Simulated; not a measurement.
# P4, PBE: a self-consistent calculation at fixed positions

Program: an electronic-structure code (development build), plane waves with its own PAW datasets. The cell is a known structure type with other elements put in, at an estimated volume. It was generated, and needn't be a real material.

## Input

Lengths are in Å, energies in eV and positions fractional. Keys for the starting density, mixing and convergence are left out.

```yaml
crystal:
  lattice:
    - [1.499545, 2.597286, 0.0]
    - [-1.499545, 2.597286, 0.0]
    - [0.0, 0.0, 9.712078]
  atoms:
    - { symbol: P, position: [0.0, 0.0, 0.0] }
    - { symbol: P, position: [0.0, 0.0, 0.5] }
    - { symbol: P, position: [0.33333, 0.33334, 0.75] }
    - { symbol: P, position: [0.66666, 0.66667, 0.25] }
kpoints:
  mp_grid: { grid: [7, 7, 2], shift: [0.0, 0.0, 0.5] }
magnetization:
  spin_polarized: false
scf:
  occupations: { method: fermi_dirac }
  lower_state_search: "off"
hamiltonian:
  pseudopotentials: { kind: paw }
  xc: pbe
basis:
  ecutwfc: 420
```

## Result

- Free energy: -3018.4984 eV per cell, -754.6246 eV per atom (its zero depends on the PAW datasets)
- Energy extrapolated to zero smearing: -3018.4491 eV per cell
- Valence electrons: 20
- k-points at the start of the run: 8
- Spin: not polarised

Electrons near each atom are the smooth valence density's integral over a sphere (radii in Å: P 1.39). The spheres may overlap, only waves up to 11 Å⁻¹ are summed, and the values aren't ionic charges.

| Atom | Electrons |
|---|---|
| P 1 | 3.96 |
| P 2 | 3.96 |
| P 3 | 3.95 |
| P 4 | 3.95 |

Long-wave Fourier components of the smooth valence density, as its integral over the cell times exp(-iG·r), in electrons:

| h k l | d, Å | Re | Im |
|---|---|---|---|
| 0 1 0 | 2.597 | 1.11 | 0.00 |
| 1 1 0 | 2.597 | 1.11 | 0.00 |
| 1 0 0 | 2.597 | 1.11 | 0.00 |
| 0 1 1 | 2.509 | 1.68 | 0.00 |
| 0 1 -1 | 2.509 | -1.68 | 0.00 |
| 1 1 1 | 2.509 | -1.68 | 0.00 |
| 1 1 -1 | 2.509 | 1.68 | 0.00 |
| 1 0 1 | 2.509 | 1.68 | 0.00 |
| 1 0 -1 | 2.509 | -1.68 | 0.00 |
| 0 0 4 | 2.428 | 3.45 | 0.00 |
| 0 1 2 | 2.290 | 2.00 | 0.00 |
| 0 1 -2 | 2.290 | 2.00 | 0.00 |
| 1 1 2 | 2.290 | 2.00 | 0.00 |
| 1 1 -2 | 2.290 | 2.00 | 0.00 |

This state isn't known to be the ground state.
